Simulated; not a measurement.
# BaVO3, CAM-B3LYP: a self-consistent calculation at fixed positions

Program: an electronic-structure code (development build), plane waves with its own PAW datasets. The cell is a known structure type with other elements put in, at an estimated volume. It was generated, and needn't be a real material.

## Input

Lengths are in Å, energies in eV and positions fractional. Keys for the starting density, mixing and convergence are left out.

```yaml
crystal:
  lattice:
    - [3.98053943, 0.0, 0.0]
    - [0.01139238, 3.98052045, 0.0]
    - [0.01139238, 0.01136241, 3.98051046]
  atoms:
    - { symbol: Ba, position: [0.0, 0.0, 0.0], spin: 0.0 }
    - { symbol: V, position: [0.4893, 0.4893, 0.4893], spin: 2.0 }
    - { symbol: O, position: [0.5113, 0.5113, 0.02], spin: 0.0 }
    - { symbol: O, position: [0.02, 0.5113, 0.5113], spin: 0.0 }
    - { symbol: O, position: [0.5113, 0.02, 0.5113], spin: 0.0 }
kpoints:
  mp_grid: { grid: [5, 5, 5], shift: [0, 0, 0] }
magnetization:
  spin_polarized: true
scf:
  occupations: { method: fermi_dirac, width: 0.1362 }
hamiltonian:
  pseudopotentials: { kind: paw }
  xc: cam_b3lyp
basis:
  ecutwfc: 420
```

## Result

- Free energy: -10605.3218 eV per cell, -2121.0644 eV per atom (its zero depends on the PAW datasets)
- Energy extrapolated to zero smearing: -10605.3218 eV per cell
- Valence electrons: 41
- k-points at the start of the run: 19
- Spin: collinear
- Total spin moment of the cell: about 1.0 μB

Electrons near each atom are the smooth valence density's integral over a sphere (radii in Å: Ba 1.40, V 1.40, O 0.95). The spheres may overlap, only waves up to 11 Å⁻¹ are summed, and the values aren't ionic charges. The spin moments are the program's own, from other spheres that don't overlap.

| Atom | Electrons | Spin moment, μB |
|---|---|---|
| Ba 1 | 7.42 | 0.00 |
| V 2 | 12.98 | 0.79 |
| O 3 | 5.76 | 0.01 |
| O 4 | 5.76 | 0.01 |
| O 5 | 5.76 | 0.01 |

Long-wave Fourier components of the smooth valence density, as the integral over the cell of the density times exp(-iG·r), in electrons:

| h k l | d, Å | Re | Im |
|---|---|---|---|
| 0 1 0 | 3.981 | -9.51 | -0.58 |
| 1 0 0 | 3.981 | -9.51 | -0.58 |
| 0 0 1 | 3.981 | -9.51 | -0.58 |
| 0 1 1 | 2.819 | 6.41 | 2.18 |
| 1 0 1 | 2.819 | 6.41 | 2.18 |
| 1 1 0 | 2.819 | 6.41 | 2.18 |
| 1 -1 0 | 2.811 | 6.44 | 0.00 |
| 0 1 -1 | 2.811 | 6.44 | 0.00 |
| 1 0 -1 | 2.811 | 6.44 | 0.00 |
| 1 1 1 | 2.305 | 6.00 | -4.28 |
| 1 1 -1 | 2.296 | 6.09 | -1.43 |
| 1 -1 -1 | 2.296 | 6.09 | 1.43 |
| 1 -1 1 | 2.296 | 6.09 | -1.43 |
| 0 2 0 | 1.990 | 15.4 | -0.89 |

This state isn't known to be the ground state. A hybrid can settle in a wrong state on a partly filled d or f shell, so these values are doubtful.
